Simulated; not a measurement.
# Sn3NiHf, a composed functional: a self-consistent calculation at fixed positions

Program: an electronic-structure code (development build), plane waves with its own PAW datasets. The cell is a known structure type with other elements put in, at an estimated volume. It was generated, and needn't be a real material.

## Input

Lengths are in Å, energies in eV and positions fractional. Keys for the starting density, mixing and convergence are left out.

```yaml
crystal:
  lattice:
    - [0.0, 4.6049829, 0.0]
    - [4.6049829, 0.0, 0.0]
    - [2.30249095, 2.30249095, -5.28504331]
  atoms:
    - { symbol: Sn, position: [0.75, 0.25, 0.5] }
    - { symbol: Sn, position: [0.25, 0.75, 0.5] }
    - { symbol: Sn, position: [0.429, 0.429, 0.142] }
    - { symbol: Ni, position: [0.659, 0.659, 0.682], spin: 2.0 }
    - { symbol: Hf, position: [0.0, 0.0, 0.0] }
kpoints:
  mp_grid: { grid: [3, 3, 2], shift: [0, 0, 0] }
magnetization:
  spin_polarized: true
scf:
  occupations: { method: fermi_dirac }
hamiltonian:
  pseudopotentials: { kind: paw }
  xc: { preset: r2scan0, exx: 0.263 }
basis:
  ecutwfc: 500
```

## Result

The hybrid ran on the mesh above. Its free energy and density were then corrected to a 4×4×4 mesh, by adding the change that an r2SCAN run showed between the two meshes.

- Free energy: -39684.5597 eV per cell, -7936.9119 eV per atom (its zero depends on the PAW datasets)
- Valence electrons: 86
- Spin: collinear
- Total spin moment of the cell: about 0.2 μB

Electrons near each atom are the smooth valence density's integral over a sphere (radii in Å: Sn 1.40, Ni 1.38, Hf 1.40). The spheres may overlap, only waves up to 11 Å⁻¹ are summed, and the values aren't ionic charges. The spin moments are the program's own, from other spheres that don't overlap.

| Atom | Electrons | Spin moment, μB |
|---|---|---|
| Sn 1 | 12.32 | -0.01 |
| Sn 2 | 12.32 | -0.01 |
| Sn 3 | 12.38 | 0.01 |
| Ni 4 | 17.98 | -0.02 |
| Hf 5 | 23.50 | 0.16 |

Long-wave Fourier components of the smooth valence density, as its integral over the cell times exp(-iG·r), in electrons:

| h k l | d, Å | Re | Im |
|---|---|---|---|
| 0 0 1 | 5.285 | -0.23 | 6.02 |
| 0 1 0 | 4.222 | 2.78 | 8.66 |
| 0 1 1 | 4.222 | 2.77 | -8.66 |
| 1 0 0 | 4.222 | 2.78 | 8.66 |
| 1 0 1 | 4.222 | 2.77 | -8.66 |
| 1 1 1 | 3.256 | 23.7 | 0.00 |
| 1 -1 0 | 3.256 | 23.7 | 0.00 |
| 0 1 2 | 2.798 | 27.7 | 5.55 |
| 0 1 -1 | 2.798 | 27.7 | -5.55 |
| 1 0 2 | 2.798 | 27.7 | 5.55 |
| 1 0 -1 | 2.798 | 27.7 | -5.55 |
| 1 1 2 | 2.772 | 30.7 | 6.11 |
| 1 1 0 | 2.772 | 30.7 | -6.11 |
| 1 -1 1 | 2.772 | 30.7 | 6.11 |

This state isn't known to be the ground state.
